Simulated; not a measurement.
# Cs4C4N4Se4, PBE: a self-consistent calculation at fixed positions

Program: an electronic-structure code (development build), plane waves with its own PAW datasets. The cell is a known structure type with other elements put in, then strained and with its atoms displaced. It was generated, and needn't be a real material.

## Input

Lengths are in Å, energies in eV and positions fractional. Keys for the starting density, mixing and convergence are left out.

```yaml
crystal:
  lattice:
    - [7.971277, 0.000275, -0.00034]
    - [0.000218, 6.327144, -0.000501]
    - [-0.000355, -0.00066, 8.326056]
  atoms:
    - { symbol: Cs, position: [0.170753, 0.255076, 0.10491] }
    - { symbol: Cs, position: [0.321184, 0.752787, 0.60349] }
    - { symbol: Cs, position: [0.674592, 0.253829, 0.395293] }
    - { symbol: Cs, position: [0.826892, 0.746187, 0.888775] }
    - { symbol: C, position: [0.169434, 0.251749, 0.5598] }
    - { symbol: C, position: [0.328251, 0.753783, 0.065702] }
    - { symbol: C, position: [0.672244, 0.249113, 0.944543] }
    - { symbol: C, position: [0.8264, 0.753747, 0.445363] }
    - { symbol: "N", position: [0.281207, 0.247289, 0.468294] }
    - { symbol: "N", position: [0.217445, 0.754848, 0.974557] }
    - { symbol: "N", position: [0.78466, 0.25453, 0.032564] }
    - { symbol: "N", position: [0.715989, 0.753785, 0.527823] }
    - { symbol: Se, position: [0.023524, 0.251174, 0.690749] }
    - { symbol: Se, position: [0.478961, 0.751721, 0.193022] }
    - { symbol: Se, position: [0.514149, 0.251837, 0.80638] }
    - { symbol: Se, position: [0.981945, 0.748623, 0.314899] }
kpoints:
  mp_grid: { grid: [3, 3, 2], shift: [0.0, 0.0, 0.5] }
magnetization:
  spin_polarized: false
scf:
  occupations: { method: fermi_dirac }
  lower_state_search: "off"
hamiltonian:
  pseudopotentials: { kind: paw }
  xc: pbe
basis:
  ecutwfc: 420
```

## Result

- Free energy: -47102.2957 eV per cell, -2943.8935 eV per atom (its zero depends on the PAW datasets)
- Energy extrapolated to zero smearing: -47102.2957 eV per cell
- Valence electrons: 136
- k-points at the start of the run: 9
- Spin: not polarised

Electrons near each atom are the smooth valence density's integral over a sphere (radii in Å: Cs 1.40, C 1.06, N 1.02, Se 1.40). The spheres may overlap, only waves up to 11 Å⁻¹ are summed, and the values aren't ionic charges.

| Atom | Electrons |
|---|---|
| Cs 1 | 6.69 |
| Cs 2 | 6.69 |
| Cs 3 | 6.69 |
| Cs 4 | 6.69 |
| C 5 | 5.13 |
| C 6 | 5.14 |
| C 7 | 4.95 |
| C 8 | 5.23 |
| N 9 | 5.31 |
| N 10 | 5.33 |
| N 11 | 5.34 |
| N 12 | 5.46 |
| Se 13 | 15.68 |
| Se 14 | 15.66 |
| Se 15 | 15.44 |
| Se 16 | 15.57 |

Long-wave Fourier components of the smooth valence density, as its integral over the cell times exp(-iG·r), in electrons:

| h k l | d, Å | Re | Im |
|---|---|---|---|
| 0 0 1 | 8.326 | -1.24 | -0.04 |
| 1 0 0 | 7.971 | 0.40 | -1.22 |
| 0 1 0 | 6.327 | -0.32 | 0.02 |
| 1 0 -1 | 5.758 | -13.8 | -0.47 |
| 1 0 1 | 5.758 | -13.4 | 0.11 |
| 0 1 -1 | 5.038 | -38.4 | -0.54 |
| 0 1 1 | 5.037 | 37.9 | -0.77 |
| 1 1 0 | 4.956 | -0.80 | -0.42 |
| 1 -1 0 | 4.956 | -0.01 | -0.37 |
| 1 1 -1 | 4.259 | 14.7 | 0.35 |
| 1 -1 1 | 4.258 | -13.4 | 1.95 |
| 1 1 1 | 4.258 | 13.4 | -1.93 |
| 1 -1 -1 | 4.258 | -14.9 | -1.29 |
| 0 0 2 | 4.163 | -9.16 | 0.12 |

This state isn't known to be the ground state.
